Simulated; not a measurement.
# Nd2Cu2O2S, PBE: a self-consistent calculation at fixed positions

Program: an electronic-structure code (development build), plane waves with its own PAW datasets. The cell is a crystal's, with a point defect. It was generated, and needn't be a real material.

## Input

Lengths are in Å, energies in eV and positions fractional. Keys for the starting density, mixing and convergence are left out.

```yaml
crystal:
  lattice:
    - [3.94804, -0.075632, 0.054014]
    - [-0.075632, 3.974579, -0.006705]
    - [0.116145, -0.014418, 8.633738]
  atoms:
    - { symbol: Nd, position: [0.243385, 0.242443, 0.143116] }
    - { symbol: Nd, position: [0.743671, 0.755078, 0.855526] }
    - { symbol: Cu, position: [0.238598, 0.751382, 0.498117] }
    - { symbol: Cu, position: [0.751235, 0.257133, 0.495345] }
    - { symbol: O, position: [0.24747, 0.749678, 0.993118] }
    - { symbol: O, position: [0.746332, 0.251799, 0.002936] }
    - { symbol: S, position: [0.743726, 0.756993, 0.33956] }
kpoints:
  mp_grid: { grid: [5, 5, 2], shift: [0.5, 0.0, 0.0] }
magnetization:
  spin_polarized: false
scf:
  occupations: { method: fermi_dirac }
  lower_state_search: "off"
hamiltonian:
  pseudopotentials: { kind: paw }
  xc: pbe
basis:
  ecutwfc: 420
```

## Result

- Free energy: -29953.6444 eV per cell, -4279.0921 eV per atom (its zero depends on the PAW datasets)
- Energy extrapolated to zero smearing: -29953.0365 eV per cell
- Valence electrons: 84
- k-points at the start of the run: 26
- Spin: not polarised

Electrons near each atom are the smooth valence density's integral over a sphere (radii in Å: Nd 1.40, Cu 1.40, O 0.95, S 1.32). The spheres may overlap, only waves up to 11 Å⁻¹ are summed, and the values aren't ionic charges.

| Atom | Electrons |
|---|---|
| Nd 1 | 11.58 |
| Nd 2 | 11.59 |
| Cu 3 | 18.31 |
| Cu 4 | 18.31 |
| O 5 | 5.69 |
| O 6 | 5.69 |
| S 7 | 5.39 |

Long-wave Fourier components of the smooth valence density, as its integral over the cell times exp(-iG·r), in electrons:

| h k l | d, Å | Re | Im |
|---|---|---|---|
| 0 0 1 | 8.631 | -12.4 | -5.14 |
| 0 0 2 | 4.316 | 37.6 | 5.07 |
| 0 1 0 | 3.972 | 0.20 | 3.74 |
| 1 0 0 | 3.945 | 1.13 | 3.73 |
| 1 0 1 | 3.625 | -10.3 | -2.23 |
| 0 1 -1 | 3.612 | 11.1 | -1.60 |
| 0 1 1 | 3.605 | -9.39 | -2.02 |
| 1 0 -1 | 3.552 | 7.71 | -1.38 |
| 1 0 2 | 2.952 | -13.6 | -1.78 |
| 0 1 -2 | 2.926 | 14.0 | -1.18 |
| 0 1 2 | 2.919 | -15.4 | -1.23 |
| 0 0 3 | 2.877 | -28.5 | -1.73 |
| 1 0 -2 | 2.873 | 15.4 | -0.61 |
| 1 -1 0 | 2.854 | -22.4 | -1.26 |

This state isn't known to be the ground state.
